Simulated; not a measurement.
# Ge2Cl6Bi2, PBEsol with spin-orbit coupling: a self-consistent calculation at fixed positions

Program: an electronic-structure code (development build), plane waves with its own PAW datasets. The cell is a known structure type with other elements put in, then strained and with its atoms displaced. It was generated, and needn't be a real material.

## Input

Lengths are in Å, energies in eV and positions fractional. Keys for the starting density, mixing and convergence are left out.

```yaml
crystal:
  lattice:
    - [7.86456, -0.02448, -0.003312]
    - [-0.021272, 6.782968, 0.117875]
    - [-1.608842, 0.09952, 5.317289]
  atoms:
    - { symbol: Ge, position: [0.138469, 0.251799, 0.08625] }
    - { symbol: Ge, position: [0.892087, 0.773183, 0.948229] }
    - { symbol: Cl, position: [0.127107, 0.268473, 0.713804] }
    - { symbol: Cl, position: [0.88927, 0.724088, 0.329148] }
    - { symbol: Cl, position: [0.329182, 0.042408, 0.21065] }
    - { symbol: Cl, position: [0.673479, 0.45577, 0.815031] }
    - { symbol: Cl, position: [0.687729, 0.027608, 0.739973] }
    - { symbol: Cl, position: [0.350414, 0.501754, 0.158152] }
    - { symbol: Bi, position: [0.685264, 0.247696, 0.317447] }
    - { symbol: Bi, position: [0.297491, 0.703437, 0.675783] }
kpoints:
  mp_grid: { grid: [3, 3, 4], shift: [0.5, 0.0, 0.0] }
magnetization:
  noncollinear: true
  spin_orbit: true
scf:
  occupations: { method: cold, width: 0.0165 }
hamiltonian:
  pseudopotentials: { kind: paw_fr }
  xc: pbesol
basis:
  ecutwfc: 420
```

## Result

- Free energy: -39441.3272 eV per cell, -3944.1327 eV per atom (its zero depends on the PAW datasets)
- Energy extrapolated to zero smearing: -39441.3272 eV per cell
- Valence electrons: 100
- k-points at the start of the run: 19
- Spin: spinor wavefunctions, with every site's spin moment under 0.01 μB

Electrons near each atom are the smooth valence density's integral over a sphere (radii in Å: Ge 1.40, Cl 1.28, Bi 1.40). The spheres may overlap, only waves up to 11 Å⁻¹ are summed, and the values aren't ionic charges.

| Atom | Electrons |
|---|---|
| Ge 1 | 13.52 |
| Ge 2 | 12.75 |
| Cl 3 | 6.35 |
| Cl 4 | 6.25 |
| Cl 5 | 6.38 |
| Cl 6 | 6.12 |
| Cl 7 | 6.20 |
| Cl 8 | 6.22 |
| Bi 9 | 12.72 |
| Bi 10 | 12.71 |

Long-wave Fourier components of the smooth valence density, as its integral over the cell times exp(-iG·r), in electrons:

| h k l | d, Å | Re | Im |
|---|---|---|---|
| 1 0 0 | 7.527 | 6.45 | -1.90 |
| 0 1 0 | 6.780 | -3.68 | -5.12 |
| 0 0 1 | 5.314 | 13.9 | -1.39 |
| 1 0 -1 | 5.092 | 11.1 | -3.85 |
| 1 1 0 | 5.048 | 0.55 | 9.22 |
| 1 -1 0 | 5.027 | 3.70 | -0.31 |
| 0 1 1 | 4.256 | -18.5 | -3.47 |
| 1 -1 -1 | 4.133 | 33.3 | 0.95 |
| 0 1 -1 | 4.113 | 17.3 | 0.70 |
| 1 1 -1 | 4.013 | -17.3 | -5.50 |
| 1 0 1 | 3.847 | 12.7 | -1.80 |
| 2 0 0 | 3.763 | -23.0 | -0.67 |
| 2 0 -1 | 3.603 | 2.71 | 4.29 |
| 0 2 0 | 3.390 | -29.2 | -3.74 |

This state isn't known to be the ground state.
